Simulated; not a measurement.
# BaNbO3, a composed functional: a self-consistent calculation at fixed positions

Program: an electronic-structure code (development build), plane waves with its own PAW datasets. The cell matches entry 2002122 of the Crystallography Open Database, at 0.999 times its volume per atom.

## Input

Lengths are in Å, energies in eV and positions fractional. Keys for the starting density, mixing and convergence are left out.

```yaml
crystal:
  lattice:
    - [4.037988, 0.0, 0.0]
    - [0.0, 4.037988, 0.0]
    - [0.0, 0.0, 4.037988]
  atoms:
    - { symbol: Ba, position: [0.5, 0.5, 0.5] }
    - { symbol: Nb, position: [0.0, 0.0, 0.0] }
    - { symbol: O, position: [0.0, 0.0, 0.5] }
    - { symbol: O, position: [0.5, 0.0, 0.0] }
    - { symbol: O, position: [0.0, 0.5, 0.0] }
kpoints:
  mp_grid: { grid: [3, 3, 3], shift: [0, 0, 0] }
magnetization:
  spin_polarized: false
scf:
  occupations: { method: fermi_dirac }
hamiltonian:
  pseudopotentials: { kind: paw }
  xc:
    exchange: hjs_pbesol
    correlation: pbesol
    exx: { coeff: 0.245, omega: 0.189 }
basis:
  ecutwfc: 420
```

## Result

The hybrid ran on the mesh above. Its free energy and density were then corrected to a 5×5×5 mesh, by adding the change that a PBEsol run showed between the two meshes.

- Free energy: -12098.0100 eV per cell, -2419.6020 eV per atom (its zero depends on the PAW datasets)
- Valence electrons: 41
- k-points at the start of the run: 4
- Spin: not polarised

Electrons near each atom are the smooth valence density's integral over a sphere (radii in Å: Ba 1.40, Nb 1.40, O 0.95). The spheres may overlap, only waves up to 11 Å⁻¹ are summed, and the values aren't ionic charges.

| Atom | Electrons |
|---|---|
| Ba 1 | 7.42 |
| Nb 2 | 12.00 |
| O 3 | 5.79 |
| O 4 | 5.79 |
| O 5 | 5.79 |

Long-wave Fourier components of the smooth valence density, as its integral over the cell times exp(-iG·r), in electrons:

| h k l | d, Å | Re | Im |
|---|---|---|---|
| 0 0 1 | 4.038 | 8.55 | 0.00 |
| 0 1 0 | 4.038 | 8.55 | 0.00 |
| 1 0 0 | 4.038 | 8.55 | 0.00 |
| 0 1 1 | 2.855 | 5.04 | 0.00 |
| 0 1 -1 | 2.855 | 5.04 | 0.00 |
| 1 0 1 | 2.855 | 5.04 | 0.00 |
| 1 0 -1 | 2.855 | 5.04 | 0.00 |
| 1 1 0 | 2.855 | 5.04 | 0.00 |
| 1 -1 0 | 2.855 | 5.04 | 0.00 |
| 1 1 1 | 2.331 | -8.02 | 0.00 |
| 1 1 -1 | 2.331 | -8.02 | 0.00 |
| 1 -1 1 | 2.331 | -8.02 | 0.00 |
| 1 -1 -1 | 2.331 | -8.02 | 0.00 |
| 0 0 2 | 2.019 | 14.0 | 0.00 |

This state isn't known to be the ground state.
